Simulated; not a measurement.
# Mo6Pt2, PBE: a self-consistent calculation at fixed positions

Program: an electronic-structure code (development build), plane waves with its own PAW datasets. The cell matches entry 1522788 of the Crystallography Open Database, at 1.012 times its volume per atom.

## Input

Lengths are in Å, energies in eV and positions fractional. Keys for the starting density, mixing and convergence are left out.

```yaml
crystal:
  lattice:
    - [5.00664, 0.0, 0.0]
    - [0.0, 5.00664, 0.0]
    - [0.0, 0.0, 5.00664]
  atoms:
    - { symbol: Mo, position: [0.25, 0.0, 0.5] }
    - { symbol: Mo, position: [0.5, 0.75, 0.0] }
    - { symbol: Mo, position: [0.75, 0.0, 0.5] }
    - { symbol: Mo, position: [0.5, 0.25, 0.0] }
    - { symbol: Mo, position: [0.0, 0.5, 0.75] }
    - { symbol: Mo, position: [0.0, 0.5, 0.25] }
    - { symbol: Pt, position: [0.0, 0.0, 0.0] }
    - { symbol: Pt, position: [0.5, 0.5, 0.5] }
kpoints:
  mp_grid: { grid: [4, 4, 4], shift: [0.0, 0.0, 0.0] }
magnetization:
  spin_polarized: false
scf:
  occupations: { method: fermi_dirac }
  lower_state_search: "off"
hamiltonian:
  pseudopotentials: { kind: paw }
  xc: pbe
basis:
  ecutwfc: 420
```

## Result

- Free energy: -54782.8438 eV per cell, -6847.8555 eV per atom (its zero depends on the PAW datasets)
- Energy extrapolated to zero smearing: -54782.6721 eV per cell
- Valence electrons: 120
- k-points at the start of the run: 10
- Spin: not polarised

Electrons near each atom are the smooth valence density's integral over a sphere (radii in Å: Mo 1.40, Pt 1.40). The spheres may overlap, only waves up to 11 Å⁻¹ are summed, and the values aren't ionic charges.

| Atom | Electrons |
|---|---|
| Mo 1 | 12.82 |
| Mo 2 | 12.82 |
| Mo 3 | 12.82 |
| Mo 4 | 12.82 |
| Mo 5 | 12.82 |
| Mo 6 | 12.82 |
| Pt 7 | 17.27 |
| Pt 8 | 17.27 |

Long-wave Fourier components of the smooth valence density, as its integral over the cell times exp(-iG·r), in electrons:

| h k l | d, Å | Re | Im |
|---|---|---|---|
| 0 1 1 | 3.540 | 6.79 | 0.00 |
| 0 1 -1 | 3.540 | 6.79 | 0.00 |
| 1 0 1 | 3.540 | 6.79 | 0.00 |
| 1 0 -1 | 3.540 | 6.79 | 0.00 |
| 1 1 0 | 3.540 | 6.79 | 0.00 |
| 1 -1 0 | 3.540 | 6.79 | 0.00 |
| 0 0 2 | 2.503 | 30.2 | 0.00 |
| 0 2 0 | 2.503 | 30.2 | 0.00 |
| 2 0 0 | 2.503 | 30.2 | 0.00 |
| 0 1 2 | 2.239 | 20.9 | 0.00 |
| 0 1 -2 | 2.239 | 20.9 | 0.00 |
| 0 2 1 | 2.239 | -20.9 | 0.00 |
| 0 2 -1 | 2.239 | -20.9 | 0.00 |
| 1 0 2 | 2.239 | -20.9 | 0.00 |

This state isn't known to be the ground state.
